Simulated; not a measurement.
# Ge2Mo2O8, PBEsol: a self-consistent calculation at fixed positions

Program: an electronic-structure code (development build), plane waves with its own PAW datasets. The cell is a slab in vacuum. It was generated, and needn't be a real material.

## Input

Lengths are in Å, energies in eV and positions fractional. Keys for the starting density, mixing and convergence are left out.

```yaml
crystal:
  lattice:
    - [5.175343, 0.0, 0.0]
    - [0.044855, -5.209967, 0.0]
    - [0.0, 0.0, 19.87801513]
  atoms:
    - { symbol: Ge, position: [0.680228, 0.081945, 0.6238059] }
    - { symbol: Ge, position: [0.666001, 0.582472, 0.47669141] }
    - { symbol: Mo, position: [0.174584, 0.577736, 0.62274253] }
    - { symbol: Mo, position: [0.166273, 0.080052, 0.47748416] }
    - { symbol: O, position: [0.802864, 0.317846, 0.37619411] }
    - { symbol: O, position: [0.942744, 0.221908, 0.52474049] }
    - { symbol: O, position: [0.526366, 0.848406, 0.37688418] }
    - { symbol: O, position: [0.396815, 0.946714, 0.52413557] }
    - { symbol: O, position: [0.022701, 0.855675, 0.43164301] }
    - { symbol: O, position: [0.411419, 0.444947, 0.57708364] }
    - { symbol: O, position: [0.307984, 0.314753, 0.43286875] }
    - { symbol: O, position: [0.937217, 0.713982, 0.57723328] }
kpoints:
  mp_grid: { grid: [4, 4, 1], shift: [0.5, 0.5, 0.0] }
magnetization:
  spin_polarized: false
scf:
  occupations: { method: fermi_dirac }
hamiltonian:
  pseudopotentials: { kind: paw }
  xc: pbesol
basis:
  ecutwfc: 420
efield:
  axis: 3
  dipole_correction: true
```

## Result

- Free energy: -22768.6630 eV per cell, -1897.3886 eV per atom (its zero depends on the PAW datasets)
- Energy extrapolated to zero smearing: -22768.4093 eV per cell
- Valence electrons: 104
- k-points at the start of the run: 8
- Spin: not polarised

Electrons near each atom are the smooth valence density's integral over a sphere (radii in Å: Ge 1.40, Mo 1.40, O 0.95). The spheres may overlap, only waves up to 11 Å⁻¹ are summed, and the values aren't ionic charges.

| Atom | Electrons |
|---|---|
| Ge 1 | 12.21 |
| Ge 2 | 12.19 |
| Mo 3 | 13.89 |
| Mo 4 | 15.91 |
| O 5 | 5.10 |
| O 6 | 5.84 |
| O 7 | 5.10 |
| O 8 | 5.84 |
| O 9 | 5.76 |
| O 10 | 5.76 |
| O 11 | 5.72 |
| O 12 | 5.75 |

Long-wave Fourier components of the smooth valence density, as its integral over the cell times exp(-iG·r), in electrons:

| h k l | d, Å | Re | Im |
|---|---|---|---|
| 0 0 1 | 19.878 | -88.7 | 9.25 |
| 0 0 2 | 9.939 | 51.4 | -11.5 |
| 0 0 3 | 6.626 | -12.4 | 5.04 |
| 0 1 0 | 5.210 | 1.89 | -1.50 |
| 1 0 0 | 5.175 | 0.60 | -0.38 |
| 0 1 1 | 5.040 | -2.93 | -1.01 |
| 0 1 -1 | 5.040 | -0.90 | 3.82 |
| 1 0 1 | 5.008 | 0.53 | 3.10 |
| 1 0 -1 | 5.008 | -2.94 | 0.33 |
| 0 0 4 | 4.970 | -10.8 | 5.94 |
| 0 1 2 | 4.614 | 3.69 | 2.68 |
| 0 1 -2 | 4.614 | 0.41 | -5.10 |
| 1 0 2 | 4.590 | 0.78 | -6.24 |
| 1 0 -2 | 4.590 | 4.28 | -3.13 |

This state isn't known to be the ground state.
